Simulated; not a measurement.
# Cu2FeSnS4, r2SCAN +U: a self-consistent calculation at fixed positions

Program: an electronic-structure code (development build), plane waves with its own PAW datasets. The cell is strained, with displaced atoms. It was generated, and needn't be a real material. It carries a charge of +1 e.

## Input

Lengths are in Å, energies in eV and positions fractional. Keys for the starting density, mixing and convergence are left out.

```yaml
crystal:
  lattice:
    - [-0.033871, 5.44051, -0.01595]
    - [5.518927, -0.033871, -0.019296]
    - [2.761517, 2.719016, -5.207019]
  atoms:
    - { symbol: Cu, position: [0.685156, 0.246438, 0.554814] }
    - { symbol: Cu, position: [0.254616, 0.73576, 0.511018] }
    - { symbol: Fe, position: [0.044949, 0.998759, 0.987145] }
    - { symbol: Sn, position: [0.525768, 0.522686, 0.041467] }
    - { symbol: S, position: [0.645728, 0.62599, 0.260875] }
    - { symbol: S, position: [0.357959, 0.866188, 0.735413] }
    - { symbol: S, position: [0.090063, 0.058338, 0.299974] }
    - { symbol: S, position: [0.873495, 0.327364, 0.777269] }
kpoints:
  mp_grid: { grid: [4, 4, 4], shift: [0.0, 0.0, 0.0] }
magnetization:
  spin_polarized: true
scf:
  occupations: { method: gaussian, width: 0.0105 }
hamiltonian:
  pseudopotentials: { kind: paw }
  xc: r2scan
  hubbard:
    projectors: atomic
    sites:
      - { species: Cu, l: d, u_eff: 3.07 }
      - { species: Fe, l: d, u_eff: 5.27 }
total_charge: 1
basis:
  ecutwfc: 500
```

## Result

- Free energy: -27417.7372 eV per cell, -3427.2171 eV per atom (its zero depends on the PAW datasets)
- Energy extrapolated to zero smearing: -27417.7371 eV per cell
- Valence electrons: 91
- k-points at the start of the run: 36
- Spin: collinear
- Total spin moment of the cell: about 3.0 μB

Electrons near each atom are the smooth valence density's integral over a sphere (radii in Å: Cu 1.40, Fe 1.40, Sn 1.40, S 1.32). The spheres may overlap, only waves up to 11 Å⁻¹ are summed, and the values aren't ionic charges. The spin moments are the program's own, from other spheres that don't overlap.

| Atom | Electrons | Spin moment, μB |
|---|---|---|
| Cu 1 | 18.69 | -0.13 |
| Cu 2 | 18.85 | -0.15 |
| Fe 3 | 15.52 | 3.34 |
| Sn 4 | 12.36 | 0.01 |
| S 5 | 5.74 | -0.03 |
| S 6 | 5.54 | -0.07 |
| S 7 | 5.29 | -0.12 |
| S 8 | 5.40 | -0.09 |

Long-wave Fourier components of the smooth valence density, as the integral over the cell of the density times exp(-iG·r), in electrons:

| h k l | d, Å | Re | Im |
|---|---|---|---|
| 0 0 1 | 5.189 | -9.99 | 5.36 |
| 0 1 1 | 4.887 | 9.86 | 3.93 |
| 0 1 0 | 4.858 | 3.72 | 2.46 |
| 1 0 1 | 4.830 | 7.56 | 2.40 |
| 1 0 0 | 4.806 | -3.38 | -2.61 |
| 1 -1 0 | 3.898 | -8.87 | -8.30 |
| 1 1 1 | 3.850 | -11.3 | -7.81 |
| 1 -1 -1 | 3.118 | 44.9 | 18.1 |
| 1 -1 1 | 3.116 | 45.9 | -17.3 |
| 1 1 2 | 3.106 | 45.9 | -1.39 |
| 1 1 0 | 3.079 | 49.5 | -8.72 |
| 0 1 2 | 2.941 | -2.73 | 9.47 |
| 1 0 2 | 2.927 | 5.87 | 4.54 |
| 0 1 -1 | 2.922 | -1.86 | -2.96 |

This state isn't known to be the ground state.
